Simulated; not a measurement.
# Si4Pu2, r2SCAN +U: a self-consistent calculation at fixed positions

Program: an electronic-structure code (development build), plane waves with its own PAW datasets. The cell matches entry 1537743 of the Crystallography Open Database, at 1.016 times its volume per atom.

## Input

Lengths are in Å, energies in eV and positions fractional. Keys for the starting density, mixing and convergence are left out.

```yaml
crystal:
  lattice:
    - [-1.99372461, 1.99372461, 6.89536215]
    - [1.99372461, -1.99372461, 6.89536215]
    - [1.99372461, 1.99372461, -6.89536215]
  atoms:
    - { symbol: Si, position: [0.417, 0.417, 0.0] }
    - { symbol: Si, position: [0.167, 0.667, 0.5] }
    - { symbol: Si, position: [0.333, 0.833, 0.5] }
    - { symbol: Si, position: [0.583, 0.583, 0.0] }
    - { symbol: Pu, position: [0.0, 0.0, 0.0], spin: 5.0 }
    - { symbol: Pu, position: [0.75, 0.25, 0.5], spin: 5.0 }
kpoints:
  mp_grid: { grid: [5, 5, 6], shift: [0.0, 0.0, 0.0] }
magnetization:
  spin_polarized: true
scf:
  occupations: { method: tetrahedron }
hamiltonian:
  pseudopotentials: { kind: paw }
  xc: r2scan
  hubbard:
    projectors: all-electron-ortho-atomic
    sites: [{ species: Pu, l: f, u_eff: 3.7 }]
basis:
  ecutwfc: 500
```

## Result

- Free energy: -32714.4304 eV per cell, -5452.4051 eV per atom (its zero depends on the PAW datasets)
- Valence electrons: 48
- k-points at the start of the run: 76 (the crystal's symmetry wasn't imposed)
- Spin: collinear
- Total spin moment of the cell: about 9.8 μB

Electrons near each atom are the smooth valence density's integral over a sphere (radii in Å: Si 1.40, Pu 1.40). The spheres may overlap, only waves up to 11 Å⁻¹ are summed, and the values aren't ionic charges. The spin moments are the program's own, from other spheres that don't overlap.

| Atom | Electrons | Spin moment, μB |
|---|---|---|
| Si 1 | 3.83 | -0.06 |
| Si 2 | 3.83 | -0.05 |
| Si 3 | 3.83 | -0.06 |
| Si 4 | 3.83 | -0.05 |
| Pu 5 | 13.30 | 4.79 |
| Pu 6 | 13.30 | 4.79 |

Long-wave Fourier components of the smooth valence density, as the integral over the cell of the density times exp(-iG·r), in electrons:

| h k l | d, Å | Re | Im |
|---|---|---|---|
| 0 1 0 | 3.830 | 6.48 | -6.48 |
| 0 1 -1 | 3.830 | 6.47 | 6.47 |
| 1 0 0 | 3.830 | 6.48 | 6.48 |
| 1 0 -1 | 3.830 | 6.48 | -6.48 |
| 2 2 -2 | 3.448 | 14.4 | 0.00 |
| 1 2 -2 | 3.012 | 7.39 | -7.40 |
| 1 2 -1 | 3.012 | 7.41 | 7.41 |
| 2 1 -2 | 3.012 | 7.41 | 7.41 |
| 2 1 -1 | 3.012 | 7.39 | -7.39 |
| 0 2 -1 | 2.610 | 13.3 | 0.00 |
| 1 1 0 | 2.610 | 13.4 | 0.00 |
| 1 1 -2 | 2.610 | 13.3 | 0.00 |
| 2 0 -1 | 2.610 | 13.3 | 0.00 |
| 2 3 -3 | 2.268 | 5.14 | 5.14 |

This state isn't known to be the ground state. An open f shell has many self-consistent states, and a run often ends in a higher one.
